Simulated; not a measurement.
# Bi4Mg4Ba2, r2SCAN: a self-consistent calculation at fixed positions

Program: an electronic-structure code (development build), plane waves with its own PAW datasets. The cell is strained, with displaced atoms. It was generated, and needn't be a real material.

## Input

Lengths are in Å, energies in eV and positions fractional. Keys for the starting density, mixing and convergence are left out.

```yaml
crystal:
  lattice:
    - [7.274492, 4.203434, 0.005295]
    - [-2.42403, 4.202047, 0.001373]
    - [2.428548, 4.207337, 8.203279]
  atoms:
    - { symbol: Bi, position: [0.047218, 0.36851, 0.256583] }
    - { symbol: Bi, position: [0.544252, 0.856447, 0.258508] }
    - { symbol: Bi, position: [0.458081, 0.128653, 0.735096] }
    - { symbol: Bi, position: [0.961186, 0.626262, 0.732967] }
    - { symbol: Mg, position: [0.354505, 0.689333, 0.619265] }
    - { symbol: Mg, position: [0.849671, 0.18331, 0.623328] }
    - { symbol: Mg, position: [0.143634, 0.819659, 0.377014] }
    - { symbol: Mg, position: [0.634217, 0.30751, 0.379433] }
    - { symbol: Ba, position: [0.002133, 0.996563, 0.992925] }
    - { symbol: Ba, position: [0.509471, 0.509633, 0.988507] }
kpoints:
  mp_grid: { grid: [3, 4, 3], shift: [0.5, 0.0, 0.0] }
magnetization:
  spin_polarized: false
scf:
  occupations: { method: gaussian, width: 0.1394 }
  lower_state_search: "off"
hamiltonian:
  pseudopotentials: { kind: paw }
  xc: r2scan
basis:
  ecutwfc: 500
```

## Result

- Free energy: -69286.5885 eV per cell, -6928.6589 eV per atom (its zero depends on the PAW datasets)
- Energy extrapolated to zero smearing: -69286.5885 eV per cell
- Valence electrons: 120
- k-points at the start of the run: 19
- Spin: not polarised

Electrons near each atom are the smooth valence density's integral over a sphere (radii in Å: Bi 1.40, Mg 1.40, Ba 1.40). The spheres may overlap, only waves up to 11 Å⁻¹ are summed, and the values aren't ionic charges.

| Atom | Electrons |
|---|---|
| Bi 1 | 13.05 |
| Bi 2 | 13.07 |
| Bi 3 | 13.08 |
| Bi 4 | 13.08 |
| Mg 5 | 8.82 |
| Mg 6 | 8.81 |
| Mg 7 | 8.82 |
| Mg 8 | 8.82 |
| Ba 9 | 7.36 |
| Ba 10 | 7.36 |

Long-wave Fourier components of the smooth valence density, as the integral over the cell of the density times exp(-iG·r), in electrons:

| h k l | d, Å | Re | Im |
|---|---|---|---|
| 0 0 1 | 8.200 | -14.3 | 0.78 |
| 1 0 1 | 7.481 | 0.04 | 0.55 |
| 1 0 0 | 7.474 | -0.61 | -0.31 |
| 0 1 1 | 4.653 | 0.16 | 0.50 |
| 0 1 0 | 4.651 | 0.10 | 0.82 |
| 1 0 2 | 4.585 | 0.06 | -0.51 |
| 1 0 -1 | 4.579 | 1.09 | 0.31 |
| 1 1 1 | 4.202 | -25.5 | -1.30 |
| 2 0 1 | 4.201 | -30.0 | -0.92 |
| 1 -1 0 | 4.200 | -23.8 | 0.33 |
| 0 0 2 | 4.100 | -29.7 | -0.94 |
| 1 1 2 | 3.742 | 38.5 | 2.76 |
| 2 0 2 | 3.741 | 8.75 | 1.59 |
| 1 -1 1 | 3.738 | 37.8 | -0.67 |

This state isn't known to be the ground state.
